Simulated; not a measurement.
# K4Ti2F12, PBE: a self-consistent calculation at fixed positions

Program: an electronic-structure code (development build), plane waves with its own PAW datasets. The cell is a slab in vacuum. It was generated, and needn't be a real material.

## Input

Lengths are in Å, energies in eV and positions fractional. Keys for the starting density, mixing and convergence are left out.

```yaml
crystal:
  lattice:
    - [5.907523, 0.0, 0.0]
    - [2.969212, 7.035577, 0.0]
    - [0.0, 0.0, 18.512062]
  atoms:
    - { symbol: K, position: [0.855395, 0.315716, 0.138166] }
    - { symbol: K, position: [0.077858, 0.851909, 0.330082] }
    - { symbol: K, position: [0.502156, 0.967725, 0.150047] }
    - { symbol: K, position: [0.763873, 0.491683, 0.341636] }
    - { symbol: Ti, position: [0.176721, 0.640519, 0.145068] }
    - { symbol: Ti, position: [0.41259, 0.180126, 0.332231] }
    - { symbol: F, position: [0.04941, 0.912564, 0.163348] }
    - { symbol: F, position: [0.280886, 0.448104, 0.34987] }
    - { symbol: F, position: [0.397536, 0.662694, 0.071619] }
    - { symbol: F, position: [0.631766, 0.195028, 0.26381] }
    - { symbol: F, position: [0.950804, 0.6569, 0.075111] }
    - { symbol: F, position: [0.178597, 0.203732, 0.261234] }
    - { symbol: F, position: [0.715227, 0.098466, 0.028044] }
    - { symbol: F, position: [0.965622, 0.614769, 0.218373] }
    - { symbol: F, position: [0.317612, 0.372939, 0.12769] }
    - { symbol: F, position: [0.550248, 0.903106, 0.314209] }
    - { symbol: F, position: [0.188674, 0.094115, 0.025021] }
    - { symbol: F, position: [0.416983, 0.608773, 0.214499] }
kpoints:
  mp_grid: { grid: [4, 3, 1], shift: [0.0, 0.5, 0.0] }
magnetization:
  spin_polarized: false
scf:
  occupations: { method: fermi_dirac }
  lower_state_search: "off"
hamiltonian:
  pseudopotentials: { kind: paw }
  xc: pbe
basis:
  ecutwfc: 420
```

## Result

- Free energy: -20863.9247 eV per cell, -1159.1069 eV per atom (its zero depends on the PAW datasets)
- Energy extrapolated to zero smearing: -20863.6709 eV per cell
- Valence electrons: 144
- k-points at the start of the run: 7
- Spin: not polarised

Electrons near each atom are the smooth valence density's integral over a sphere (radii in Å: K 1.40, Ti 1.40, F 0.96). The spheres may overlap, only waves up to 11 Å⁻¹ are summed, and the values aren't ionic charges.

| Atom | Electrons |
|---|---|
| K 1 | 7.79 |
| K 2 | 7.78 |
| K 3 | 7.79 |
| K 4 | 7.78 |
| Ti 5 | 12.22 |
| Ti 6 | 11.63 |
| F 7 | 6.70 |
| F 8 | 6.69 |
| F 9 | 6.65 |
| F 10 | 6.68 |
| F 11 | 6.68 |
| F 12 | 6.68 |
| F 13 | 6.41 |
| F 14 | 6.72 |
| F 15 | 6.69 |
| F 16 | 6.68 |
| F 17 | 6.41 |
| F 18 | 6.73 |

Long-wave Fourier components of the smooth valence density, as its integral over the cell times exp(-iG·r), in electrons:

| h k l | d, Å | Re | Im |
|---|---|---|---|
| 0 0 1 | 18.512 | 33.6 | -107 |
| 0 0 2 | 9.256 | -35.1 | -23.3 |
| 0 1 0 | 7.036 | -2.87 | -1.04 |
| 0 1 1 | 6.577 | 1.51 | 12.8 |
| 0 1 -1 | 6.577 | 1.31 | 0.96 |
| 0 0 3 | 6.171 | 12.6 | -10.6 |
| 0 1 2 | 5.601 | 20.0 | 8.38 |
| 0 1 -2 | 5.601 | -9.49 | -6.22 |
| 1 1 0 | 5.451 | -3.71 | 19.8 |
| 1 0 0 | 5.443 | -2.78 | -21.4 |
| 1 1 1 | 5.229 | 24.8 | 8.41 |
| 1 1 -1 | 5.229 | -7.26 | -1.38 |
| 1 0 1 | 5.222 | -8.11 | -1.64 |
| 1 0 -1 | 5.222 | 25.4 | -9.20 |

This state isn't known to be the ground state.
